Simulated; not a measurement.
# BeK4As2, r2SCAN: a self-consistent calculation at fixed positions

Program: an electronic-structure code (development build), plane waves with its own PAW datasets. The cell is strained, with displaced atoms. It was generated, and needn't be a real material.

## Input

Lengths are in Å, energies in eV and positions fractional. Keys for the starting density, mixing and convergence are left out.

```yaml
crystal:
  lattice:
    - [2.880614, 4.831777, -0.079183]
    - [-2.967483, 4.881932, -0.145519]
    - [0.129383, -3.4343, 8.851644]
  atoms:
    - { symbol: Be, position: [0.98837, 0.990402, 0.99516] }
    - { symbol: K, position: [0.373362, 0.37959, 0.141436] }
    - { symbol: K, position: [0.65911, 0.576509, 0.848291] }
    - { symbol: As, position: [0.072995, 0.065574, 0.215181] }
    - { symbol: As, position: [0.950278, 0.878173, 0.752532] }
    - { symbol: K, position: [0.241003, 0.22759, 0.638407] }
    - { symbol: K, position: [0.782557, 0.788711, 0.377766] }
kpoints:
  mp_grid: { grid: [4, 4, 2], shift: [0.0, 0.5, 0.0] }
magnetization:
  spin_polarized: false
scf:
  occupations: { method: fermi_dirac }
  lower_state_search: "off"
hamiltonian:
  pseudopotentials: { kind: paw }
  xc: r2scan
basis:
  ecutwfc: 500
```

## Result

- Free energy: -15995.9728 eV per cell, -2285.1390 eV per atom (its zero depends on the PAW datasets)
- Energy extrapolated to zero smearing: -15995.9725 eV per cell
- Valence electrons: 68
- k-points at the start of the run: 16
- Spin: not polarised

Electrons near each atom are the smooth valence density's integral over a sphere (radii in Å: Be 1.31, K 1.40, As 1.40). The spheres may overlap, only waves up to 11 Å⁻¹ are summed, and the values aren't ionic charges.

| Atom | Electrons |
|---|---|
| Be 1 | 2.19 |
| K 2 | 7.83 |
| K 3 | 7.83 |
| As 4 | 14.19 |
| As 5 | 14.10 |
| K 6 | 7.83 |
| K 7 | 7.82 |

Long-wave Fourier components of the smooth valence density, as its integral over the cell times exp(-iG·r), in electrons:

| h k l | d, Å | Re | Im |
|---|---|---|---|
| 0 0 1 | 8.768 | 3.87 | 1.31 |
| 0 1 0 | 4.916 | 14.1 | 2.23 |
| 1 0 0 | 4.881 | 18.5 | -0.91 |
| 1 1 -1 | 4.811 | 19.4 | -0.28 |
| 0 1 -1 | 4.779 | 5.94 | 1.25 |
| 1 0 -1 | 4.657 | 5.59 | -2.27 |
| 1 1 0 | 4.487 | 3.43 | 3.16 |
| 0 0 2 | 4.384 | -27.3 | -5.05 |
| 1 1 -2 | 3.992 | -14.9 | 1.13 |
| 1 0 1 | 3.958 | -9.97 | -0.24 |
| 0 1 1 | 3.923 | -13.9 | -5.60 |
| 0 1 -2 | 3.722 | 5.83 | 1.70 |
| 1 0 -2 | 3.621 | 5.06 | 3.56 |
| 1 1 1 | 3.489 | 3.60 | -4.42 |

This state isn't known to be the ground state.
